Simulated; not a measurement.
# Cd2Pd2Sn3Sb3, a composed functional: a self-consistent calculation at fixed positions

Program: an electronic-structure code (development build), plane waves with its own PAW datasets. The cell is a stack of two films. It was generated, and needn't be a real material.

## Input

Lengths are in Å, energies in eV and positions fractional. Keys for the starting density, mixing and convergence are left out.

```yaml
crystal:
  lattice:
    - [3.232313, 0.010108, -0.004822]
    - [0.013287, 4.371884, -0.006668]
    - [-0.02067, -0.021743, 14.254466]
  atoms:
    - { symbol: Cd, position: [0.302038, 0.729128, 0.047351] }
    - { symbol: Cd, position: [0.30032, 0.751126, 0.221468] }
    - { symbol: Pd, position: [0.813394, 0.245785, 0.136859] }
    - { symbol: Pd, position: [0.787791, 0.22096, 0.301206] }
    - { symbol: Sn, position: [0.553688, 0.550862, 0.459597] }
    - { symbol: Sn, position: [0.541919, 0.082587, 0.671989] }
    - { symbol: Sn, position: [0.563211, 0.568696, 0.884248] }
    - { symbol: Sb, position: [0.079575, 0.07853, 0.453605] }
    - { symbol: Sb, position: [0.110926, 0.574538, 0.670084] }
    - { symbol: Sb, position: [0.060385, 0.05049, 0.89198] }
kpoints:
  mp_grid: { grid: [6, 4, 2], shift: [0.5, 0.0, 0.0] }
magnetization:
  spin_polarized: false
scf:
  occupations: { method: fermi_dirac, width: 0.0386 }
  lower_state_search: "off"
hamiltonian:
  pseudopotentials: { kind: paw }
  xc: { exchange: { rpw86: 0.11, pbe: 0.89 }, correlation: vwn5 }
basis:
  ecutwfc: 420
```

## Result

- Free energy: -68586.0552 eV per cell, -6858.6055 eV per atom (its zero depends on the PAW datasets)
- Energy extrapolated to zero smearing: -68586.0438 eV per cell
- Valence electrons: 163
- k-points at the start of the run: 24
- Spin: not polarised

Electrons near each atom are the smooth valence density's integral over a sphere (radii in Å: Cd 1.40, Pd 1.40, Sn 1.40, Sb 1.40). The spheres may overlap, only waves up to 11 Å⁻¹ are summed, and the values aren't ionic charges.

| Atom | Electrons |
|---|---|
| Cd 1 | 19.04 |
| Cd 2 | 18.87 |
| Pd 3 | 17.36 |
| Pd 4 | 17.59 |
| Sn 5 | 12.60 |
| Sn 6 | 12.57 |
| Sn 7 | 12.66 |
| Sb 8 | 13.55 |
| Sb 9 | 13.45 |
| Sb 10 | 13.47 |

Long-wave Fourier components of the smooth valence density, as its integral over the cell times exp(-iG·r), in electrons:

| h k l | d, Å | Re | Im |
|---|---|---|---|
| 0 0 1 | 14.254 | 9.13 | -19.8 |
| 0 0 2 | 7.127 | -5.50 | -6.02 |
| 0 0 3 | 4.752 | -2.86 | 2.93 |
| 0 1 0 | 4.372 | 1.26 | 2.26 |
| 0 1 -1 | 4.183 | 4.38 | 18.6 |
| 0 1 1 | 4.176 | -5.71 | 12.6 |
| 0 1 -2 | 3.732 | -11.5 | 4.54 |
| 0 1 2 | 3.722 | 6.22 | 14.0 |
| 0 0 4 | 3.564 | -9.32 | 28.5 |
| 1 0 0 | 3.232 | -1.44 | -9.03 |
| 0 1 -3 | 3.222 | 3.53 | -1.20 |
| 0 1 3 | 3.212 | -2.36 | 5.35 |
| 1 0 -1 | 3.154 | -7.15 | -6.39 |
| 1 0 1 | 3.150 | 3.86 | -10.1 |

This state isn't known to be the ground state.
